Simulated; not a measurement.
# HgAs2O6, PBE: a self-consistent calculation at fixed positions

Program: an electronic-structure code (development build), plane waves with its own PAW datasets. The cell is strained, with displaced atoms. It was generated, and needn't be a real material.

## Input

Lengths are in Å, energies in eV and positions fractional. Keys for the starting density, mixing and convergence are left out.

```yaml
crystal:
  lattice:
    - [4.772924, -0.031745, 0.004379]
    - [-2.413954, 4.131969, -0.0174]
    - [0.004501, -0.018052, 4.987113]
  atoms:
    - { symbol: Hg, position: [0.022267, 0.020027, 0.000234] }
    - { symbol: As, position: [0.316505, 0.692611, 0.481917] }
    - { symbol: As, position: [0.717833, 0.357379, 0.528457] }
    - { symbol: O, position: [0.381953, 0.999874, 0.27971] }
    - { symbol: O, position: [0.001516, 0.399786, 0.304523] }
    - { symbol: O, position: [0.650381, 0.617441, 0.303895] }
    - { symbol: O, position: [0.008039, 0.619179, 0.708384] }
    - { symbol: O, position: [0.590085, 0.971393, 0.694008] }
    - { symbol: O, position: [0.359854, 0.362724, 0.670546] }
kpoints:
  mp_grid: { grid: [5, 5, 4], shift: [0.0, 0.5, 0.5] }
magnetization:
  spin_polarized: false
scf:
  occupations: { method: fermi_dirac }
  lower_state_search: "off"
hamiltonian:
  pseudopotentials: { kind: paw }
  xc: pbe
basis:
  ecutwfc: 420
```

## Result

- Free energy: -26920.8070 eV per cell, -2991.2008 eV per atom (its zero depends on the PAW datasets)
- Energy extrapolated to zero smearing: -26920.8069 eV per cell
- Valence electrons: 86
- k-points at the start of the run: 50
- Spin: not polarised

Electrons near each atom are the smooth valence density's integral over a sphere (radii in Å: Hg 1.40, As 1.40, O 0.95). The spheres may overlap, only waves up to 11 Å⁻¹ are summed, and the values aren't ionic charges.

| Atom | Electrons |
|---|---|
| Hg 1 | 18.42 |
| As 2 | 17.44 |
| As 3 | 17.27 |
| O 4 | 5.85 |
| O 5 | 6.02 |
| O 6 | 5.74 |
| O 7 | 6.09 |
| O 8 | 5.91 |
| O 9 | 5.75 |

Long-wave Fourier components of the smooth valence density, as the integral over the cell of the density times exp(-iG·r), in electrons:

| h k l | d, Å | Re | Im |
|---|---|---|---|
| 0 0 1 | 4.987 | -18.5 | 0.23 |
| 1 -1 0 | 4.153 | -5.72 | -2.20 |
| 0 1 0 | 4.116 | -1.03 | 0.84 |
| 1 0 0 | 4.105 | 3.84 | -2.21 |
| 1 -1 1 | 3.200 | 27.6 | -0.26 |
| 0 1 -1 | 3.186 | 22.9 | -2.63 |
| 1 -1 -1 | 3.183 | 26.2 | 0.33 |
| 1 0 -1 | 3.173 | 21.8 | -1.97 |
| 1 0 1 | 3.166 | 19.1 | -2.25 |
| 0 1 1 | 3.163 | 27.0 | -2.96 |
| 0 0 2 | 2.494 | 9.07 | -2.48 |
| 1 -2 0 | 2.393 | 16.8 | 6.06 |
| 2 -1 0 | 2.386 | 16.5 | -1.81 |
| 1 1 0 | 2.365 | 12.3 | -7.50 |

This state isn't known to be the ground state.
